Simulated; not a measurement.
# Cu6Sm2B4, PBE: a self-consistent calculation at fixed positions

Program: an electronic-structure code (development build), plane waves with its own PAW datasets. The cell is a known structure type with other elements put in, at an estimated volume. It was generated, and needn't be a real material.

## Input

Lengths are in Å, energies in eV and positions fractional. Keys for the starting density, mixing and convergence are left out.

```yaml
crystal:
  lattice:
    - [2.61522102, 4.52969288, 0.0]
    - [-2.61522102, 4.52969288, 0.0]
    - [0.0, 0.0, 6.24275383]
  atoms:
    - { symbol: Cu, position: [0.5, 0.5, 0.25] }
    - { symbol: Cu, position: [0.5, 0.5, 0.75] }
    - { symbol: Cu, position: [0.5, 0.0, 0.25] }
    - { symbol: Cu, position: [0.5, 0.0, 0.75] }
    - { symbol: Cu, position: [0.0, 0.5, 0.25] }
    - { symbol: Cu, position: [0.0, 0.5, 0.75] }
    - { symbol: Sm, position: [0.0, 0.0, 0.0] }
    - { symbol: Sm, position: [0.0, 0.0, 0.5] }
    - { symbol: B, position: [0.3333, 0.3334, 0.0] }
    - { symbol: B, position: [0.3333, 0.3334, 0.5] }
    - { symbol: B, position: [0.6666, 0.6667, 0.0] }
    - { symbol: B, position: [0.6666, 0.6667, 0.5] }
kpoints:
  mp_grid: { grid: [4, 4, 3], shift: [0.0, 0.0, 0.5] }
magnetization:
  spin_polarized: true
scf:
  occupations: { method: fermi_dirac }
hamiltonian:
  pseudopotentials: { kind: paw }
  xc: pbe
basis:
  ecutwfc: 420
```

## Result

- Free energy: -56862.1927 eV per cell, -4738.5161 eV per atom (its zero depends on the PAW datasets)
- Energy extrapolated to zero smearing: -56861.8896 eV per cell
- Valence electrons: 158
- k-points at the start of the run: 14
- Spin: collinear
- Total spin moment of the cell: about 12.0 μB

Electrons near each atom are the smooth valence density's integral over a sphere (radii in Å: Cu 1.40, Sm 1.40, B 1.15). The spheres may overlap, only waves up to 11 Å⁻¹ are summed, and the values aren't ionic charges. The spin moments are the program's own, from other spheres that don't overlap.

| Atom | Electrons | Spin moment, μB |
|---|---|---|
| Cu 1 | 19.06 | 0.02 |
| Cu 2 | 19.06 | 0.02 |
| Cu 3 | 19.06 | 0.02 |
| Cu 4 | 19.06 | 0.02 |
| Cu 5 | 19.06 | 0.02 |
| Cu 6 | 19.06 | 0.02 |
| Sm 7 | 14.01 | 5.57 |
| Sm 8 | 14.01 | 5.57 |
| B 9 | 2.72 | 0.00 |
| B 10 | 2.72 | 0.00 |
| B 11 | 2.72 | 0.00 |
| B 12 | 2.72 | 0.00 |

Long-wave Fourier components of the smooth valence density, as its integral over the cell times exp(-iG·r), in electrons:

| h k l | d, Å | Re | Im |
|---|---|---|---|
| 0 1 0 | 4.530 | -14.0 | 0.00 |
| 1 0 0 | 4.530 | -14.0 | 0.00 |
| 1 1 0 | 4.530 | -14.0 | 0.00 |
| 0 0 2 | 3.121 | -64.8 | 0.00 |
| 1 -1 0 | 2.615 | -8.08 | 0.00 |
| 1 2 0 | 2.615 | -8.08 | 0.00 |
| 2 1 0 | 2.615 | -8.08 | 0.00 |
| 0 1 2 | 2.570 | 39.6 | 0.00 |
| 0 1 -2 | 2.570 | 39.6 | 0.00 |
| 1 0 2 | 2.570 | 39.6 | 0.00 |
| 1 0 -2 | 2.570 | 39.6 | 0.00 |
| 1 1 2 | 2.570 | 39.6 | 0.00 |
| 1 1 -2 | 2.570 | 39.6 | 0.00 |
| 0 2 0 | 2.265 | 85.4 | 0.00 |

This state isn't known to be the ground state. An open f shell has many self-consistent states, and a run often ends in a higher one.
